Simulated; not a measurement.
# Fe2Li2As2, BLYP with spin-orbit coupling: a self-consistent calculation at fixed positions

Program: an electronic-structure code (development build), plane waves with its own PAW datasets. The cell is a known structure type with other elements put in, then strained and with its atoms displaced. It was generated, and needn't be a real material.

## Input

Lengths are in Å, energies in eV and positions fractional. Keys for the starting density, mixing and convergence are left out.

```yaml
crystal:
  lattice:
    - [3.738844, 0.015546, -0.031867]
    - [0.015546, 3.89802, -0.075573]
    - [-0.052, -0.12332, 5.860619]
  atoms:
    - { symbol: Fe, position: [0.023527, 0.013806, 0.003458], spin: 4, spin_axis: [-0.00887, -0.02104, 0.99974] }
    - { symbol: Fe, position: [0.492078, 0.513464, 0.001076], spin: 4, spin_axis: [-0.00887, -0.02104, 0.99974] }
    - { symbol: Li, position: [0.477968, 0.990129, 0.752768] }
    - { symbol: Li, position: [0.980501, 0.49357, 0.244109] }
    - { symbol: As, position: [0.491005, 0.990202, 0.230981] }
    - { symbol: As, position: [0.990232, 0.528272, 0.763334] }
kpoints:
  mp_grid: { grid: [5, 5, 3], shift: [0.0, 0.0, 0.0] }
magnetization:
  noncollinear: true
  spin_orbit: true
scf:
  occupations: { method: fermi_dirac }
hamiltonian:
  pseudopotentials: { kind: paw_fr }
  xc: blyp
basis:
  ecutwfc: 420
```

## Result

- Free energy: -19121.8717 eV per cell, -3186.9786 eV per atom (its zero depends on the PAW datasets)
- Energy extrapolated to zero smearing: -19121.8124 eV per cell
- Valence electrons: 68
- k-points at the start of the run: 75
- Spin: spinor wavefunctions
- Total spin moment of the cell: about (0.0, 0.0, 0.3) μB

Electrons near each atom are the smooth valence density's integral over a sphere (radii in Å: Fe 1.40, Li 1.40, As 1.40). The spheres may overlap, only waves up to 11 Å⁻¹ are summed, and the values aren't ionic charges. The spin moments are the program's own, under a smooth weight round each atom that overlaps its neighbours', so an atom can show some of a neighbour's spin and they needn't add up to the total.

| Atom | Electrons | Spin moment (x, y, z), μB |
|---|---|---|
| Fe 1 | 16.34 | -0.02, -0.02, 0.16 |
| Fe 2 | 16.31 | -0.01, -0.02, 0.14 |
| Li 3 | 3.23 | 0.00, 0.00, 0.00 |
| Li 4 | 3.26 | 0.00, 0.00, 0.00 |
| As 5 | 14.55 | 0.00, 0.00, 0.00 |
| As 6 | 14.43 | 0.00, 0.00, -0.01 |

Long-wave Fourier components of the smooth valence density, as its integral over the cell times exp(-iG·r), in electrons:

| h k l | d, Å | Re | Im |
|---|---|---|---|
| 0 0 1 | 5.856 | 32.0 | -0.36 |
| 0 1 0 | 3.896 | 0.15 | 2.79 |
| 1 0 0 | 3.738 | -0.12 | -2.52 |
| 0 1 -1 | 3.305 | 1.82 | 17.6 |
| 0 1 1 | 3.185 | -1.09 | -16.8 |
| 1 0 -1 | 3.176 | 0.29 | -19.2 |
| 1 0 1 | 3.127 | -1.19 | 14.2 |
| 0 0 2 | 2.928 | -0.44 | -1.42 |
| 1 1 0 | 2.708 | -0.79 | -3.58 |
| 1 -1 0 | 2.687 | -0.50 | -1.67 |
| 1 1 -1 | 2.496 | 20.3 | -2.52 |
| 1 -1 1 | 2.457 | 20.2 | 0.47 |
| 1 -1 -1 | 2.428 | 15.9 | 0.61 |
| 1 1 1 | 2.421 | 15.8 | -3.05 |

This state isn't known to be the ground state.
